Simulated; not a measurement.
# Ag5Ba2LaS6, r2SCAN: a self-consistent calculation at fixed positions

Program: an electronic-structure code (development build), plane waves with its own PAW datasets. The cell is strained, with displaced atoms. It was generated, and needn't be a real material.

## Input

Lengths are in Å, energies in eV and positions fractional. Keys for the starting density, mixing and convergence are left out.

```yaml
crystal:
  lattice:
    - [-0.024243, 4.28345, 0.035152]
    - [7.061177, -2.181592, 0.011444]
    - [0.906389, -0.098265, -11.427471]
  atoms:
    - { symbol: Ag, position: [0.04627, 0.045881, 0.749024] }
    - { symbol: Ag, position: [0.000136, 0.966349, 0.256532] }
    - { symbol: Ag, position: [0.992108, 0.986744, 0.996474] }
    - { symbol: Ba, position: [0.239252, 0.503067, 0.278743] }
    - { symbol: Ba, position: [0.776546, 0.523966, 0.69651] }
    - { symbol: La, position: [0.509105, 0.005112, 0.505473] }
    - { symbol: S, position: [0.146595, 0.324251, 0.891917] }
    - { symbol: S, position: [0.8666, 0.681248, 0.108683] }
    - { symbol: S, position: [0.141868, 0.271775, 0.545808] }
    - { symbol: S, position: [0.872955, 0.717286, 0.448708] }
    - { symbol: Ag, position: [0.340327, 0.711715, 0.960152] }
    - { symbol: Ag, position: [0.653137, 0.296138, 0.0368] }
    - { symbol: S, position: [0.395501, 0.830528, 0.746438] }
    - { symbol: S, position: [0.610049, 0.174699, 0.244853] }
kpoints:
  mp_grid: { grid: [5, 3, 2], shift: [0.5, 0.5, 0.5] }
magnetization:
  spin_polarized: false
scf:
  occupations: { method: fermi_dirac }
  lower_state_search: "off"
hamiltonian:
  pseudopotentials: { kind: paw }
  xc: r2scan
basis:
  ecutwfc: 500
```

## Result

- Free energy: -61665.2899 eV per cell, -4404.6636 eV per atom (its zero depends on the PAW datasets)
- Energy extrapolated to zero smearing: -61665.2899 eV per cell
- Valence electrons: 162
- k-points at the start of the run: 15
- Spin: not polarised

Electrons near each atom are the smooth valence density's integral over a sphere (radii in Å: Ag 1.40, Ba 1.40, La 1.40, S 1.32). The spheres may overlap, only waves up to 11 Å⁻¹ are summed, and the values aren't ionic charges.

| Atom | Electrons |
|---|---|
| Ag 1 | 18.04 |
| Ag 2 | 18.02 |
| Ag 3 | 18.05 |
| Ba 4 | 7.35 |
| Ba 5 | 7.35 |
| La 6 | 8.09 |
| S 7 | 5.29 |
| S 8 | 5.37 |
| S 9 | 5.34 |
| S 10 | 5.33 |
| Ag 11 | 17.98 |
| Ag 12 | 17.98 |
| S 13 | 5.40 |
| S 14 | 5.37 |

Long-wave Fourier components of the smooth valence density, as the integral over the cell of the density times exp(-iG·r), in electrons:

| h k l | d, Å | Re | Im |
|---|---|---|---|
| 0 0 1 | 11.430 | 36.6 | 0.53 |
| 0 1 0 | 7.029 | 33.8 | 1.34 |
| 0 1 1 | 6.198 | 0.78 | 2.21 |
| 0 1 -1 | 5.797 | 1.94 | 0.20 |
| 0 0 2 | 5.715 | 9.07 | -0.20 |
| 0 1 2 | 4.606 | -22.6 | 3.73 |
| 0 1 -2 | 4.280 | -0.48 | -1.16 |
| 1 -1 0 | 4.108 | 19.5 | -5.01 |
| 1 0 0 | 4.085 | 27.2 | -3.99 |
| 1 -1 -1 | 3.913 | 6.64 | -1.02 |
| 1 0 1 | 3.855 | 12.7 | -0.78 |
| 1 0 -1 | 3.840 | -8.32 | 0.14 |
| 1 -1 1 | 3.821 | -9.01 | 0.11 |
| 0 0 3 | 3.810 | 31.5 | 3.43 |

This state isn't known to be the ground state.
